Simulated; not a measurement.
# Sr4Pd8, a composed functional: a self-consistent calculation at fixed positions

Program: an electronic-structure code (development build), plane waves with its own PAW datasets. The cell is a known structure type with other elements put in, at an estimated volume. It was generated, and needn't be a real material.

## Input

Lengths are in Å, energies in eV and positions fractional. Keys for the starting density, mixing and convergence are left out.

```yaml
crystal:
  lattice:
    - [8.009998, 0.0, 0.0]
    - [0.0, 9.942845, 0.0]
    - [0.0, 0.0, 3.743803]
  atoms:
    - { symbol: Sr, position: [0.111, 0.811, 0.25] }
    - { symbol: Sr, position: [0.889, 0.189, 0.75] }
    - { symbol: Sr, position: [0.611, 0.689, 0.75] }
    - { symbol: Sr, position: [0.389, 0.311, 0.25] }
    - { symbol: Pd, position: [0.119, 0.103, 0.25] }
    - { symbol: Pd, position: [0.881, 0.897, 0.75] }
    - { symbol: Pd, position: [0.619, 0.397, 0.75] }
    - { symbol: Pd, position: [0.381, 0.603, 0.25] }
    - { symbol: Pd, position: [0.842, 0.614, 0.25] }
    - { symbol: Pd, position: [0.158, 0.386, 0.75] }
    - { symbol: Pd, position: [0.342, 0.886, 0.75] }
    - { symbol: Pd, position: [0.658, 0.114, 0.25] }
kpoints:
  mp_grid: { grid: [3, 2, 5], shift: [0.5, 0.5, 0.5] }
magnetization:
  spin_polarized: false
scf:
  occupations: { method: fermi_dirac }
  lower_state_search: "off"
hamiltonian:
  pseudopotentials: { kind: paw }
  xc: { exchange: rpbe, correlation: none }
basis:
  ecutwfc: 420
```

## Result

- Free energy: -69308.0053 eV per cell, -5775.6671 eV per atom (its zero depends on the PAW datasets)
- Energy extrapolated to zero smearing: -69307.9275 eV per cell
- Valence electrons: 184
- k-points at the start of the run: 6
- Spin: not polarised

Electrons near each atom are the smooth valence density's integral over a sphere (radii in Å: Sr 1.40, Pd 1.40). The spheres may overlap, only waves up to 11 Å⁻¹ are summed, and the values aren't ionic charges.

| Atom | Electrons |
|---|---|
| Sr 1 | 8.31 |
| Sr 2 | 8.31 |
| Sr 3 | 8.31 |
| Sr 4 | 8.31 |
| Pd 5 | 17.21 |
| Pd 6 | 17.21 |
| Pd 7 | 17.21 |
| Pd 8 | 17.21 |
| Pd 9 | 17.15 |
| Pd 10 | 17.15 |
| Pd 11 | 17.15 |
| Pd 12 | 17.15 |

Long-wave Fourier components of the smooth valence density, as its integral over the cell times exp(-iG·r), in electrons:

| h k l | d, Å | Re | Im |
|---|---|---|---|
| 1 1 0 | 6.238 | 20.4 | 0.00 |
| 1 -1 0 | 6.238 | 20.4 | 0.00 |
| 0 2 0 | 4.971 | 4.44 | 0.00 |
| 1 2 0 | 4.224 | 21.6 | 0.00 |
| 1 -2 0 | 4.224 | -21.6 | 0.00 |
| 2 0 0 | 4.005 | -14.1 | 0.00 |
| 2 1 0 | 3.715 | -43.9 | 0.00 |
| 2 -1 0 | 3.715 | 43.9 | 0.00 |
| 1 0 1 | 3.392 | -5.46 | 0.00 |
| 1 0 -1 | 3.392 | 5.46 | 0.00 |
| 1 1 1 | 3.210 | 10.1 | 0.00 |
| 1 1 -1 | 3.210 | -10.1 | 0.00 |
| 1 -1 1 | 3.210 | -10.1 | 0.00 |
| 1 -1 -1 | 3.210 | 10.1 | 0.00 |

This state isn't known to be the ground state.
